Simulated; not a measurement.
# Fe2CrGaZnS, r2SCAN: a self-consistent calculation at fixed positions

Program: an electronic-structure code (development build), plane waves with its own PAW datasets. The cell is a stack of two films. It was generated, and needn't be a real material.

## Input

Lengths are in Å, energies in eV and positions fractional. Keys for the starting density, mixing and convergence are left out.

```yaml
crystal:
  lattice:
    - [3.901631, -0.000616, -0.000159]
    - [1.951349, -3.379024, 0.000441]
    - [-0.000273, -0.001033, 6.712424]
  atoms:
    - { symbol: Fe, position: [0.263801, 0.079718, 0.332678], spin: 4.0 }
    - { symbol: Fe, position: [0.576182, 0.41802, 0.060883], spin: -4.0 }
    - { symbol: Cr, position: [0.927039, 0.746197, 0.200014], spin: 3.0 }
    - { symbol: Ga, position: [0.604837, 0.389355, 0.461558] }
    - { symbol: Zn, position: [0.812069, 0.967608, 0.726892] }
    - { symbol: S, position: [0.124627, 0.304304, 0.83352] }
kpoints:
  mp_grid: { grid: [5, 5, 3], shift: [0.0, 0.0, 0.0] }
magnetization:
  spin_polarized: true
scf:
  occupations: { method: fermi_dirac }
hamiltonian:
  pseudopotentials: { kind: paw }
  xc: r2scan
basis:
  ecutwfc: 500
```

## Result

- Free energy: -20373.8676 eV per cell, -3395.6446 eV per atom (its zero depends on the PAW datasets)
- Energy extrapolated to zero smearing: -20373.7972 eV per cell
- Valence electrons: 77
- k-points at the start of the run: 38
- Spin: collinear
- Total spin moment of the cell: about -2.1 μB

Electrons near each atom are the smooth valence density's integral over a sphere (radii in Å: Fe 1.40, Cr 1.40, Ga 1.40, Zn 1.40, S 1.32). The spheres may overlap, only waves up to 11 Å⁻¹ are summed, and the values aren't ionic charges. The spin moments are the program's own, from other spheres that don't overlap.

| Atom | Electrons | Spin moment, μB |
|---|---|---|
| Fe 1 | 15.86 | -2.54 |
| Fe 2 | 15.67 | -2.63 |
| Cr 3 | 13.60 | 2.70 |
| Ga 4 | 12.45 | 0.01 |
| Zn 5 | 11.53 | 0.00 |
| S 6 | 5.48 | -0.01 |

Long-wave Fourier components of the smooth valence density, as its integral over the cell times exp(-iG·r), in electrons:

| h k l | d, Å | Re | Im |
|---|---|---|---|
| 0 0 1 | 6.712 | -0.35 | -18.2 |
| 1 1 0 | 3.379 | 9.23 | 7.07 |
| 0 1 0 | 3.379 | 0.13 | -9.15 |
| 1 0 0 | 3.378 | -4.83 | 9.95 |
| 0 0 2 | 3.356 | -7.17 | 0.64 |
| 1 1 1 | 3.018 | -5.24 | 8.21 |
| 0 1 1 | 3.018 | -7.96 | 8.91 |
| 1 1 -1 | 3.018 | 9.46 | 2.89 |
| 1 0 -1 | 3.018 | 9.93 | 1.09 |
| 0 1 -1 | 3.018 | -10.3 | 0.20 |
| 1 0 1 | 3.018 | -7.60 | 7.50 |
| 0 1 2 | 2.381 | -12.9 | -4.52 |
| 1 1 2 | 2.381 | 33.0 | -14.8 |
| 1 0 -2 | 2.381 | -34.4 | 5.30 |

This state isn't known to be the ground state.
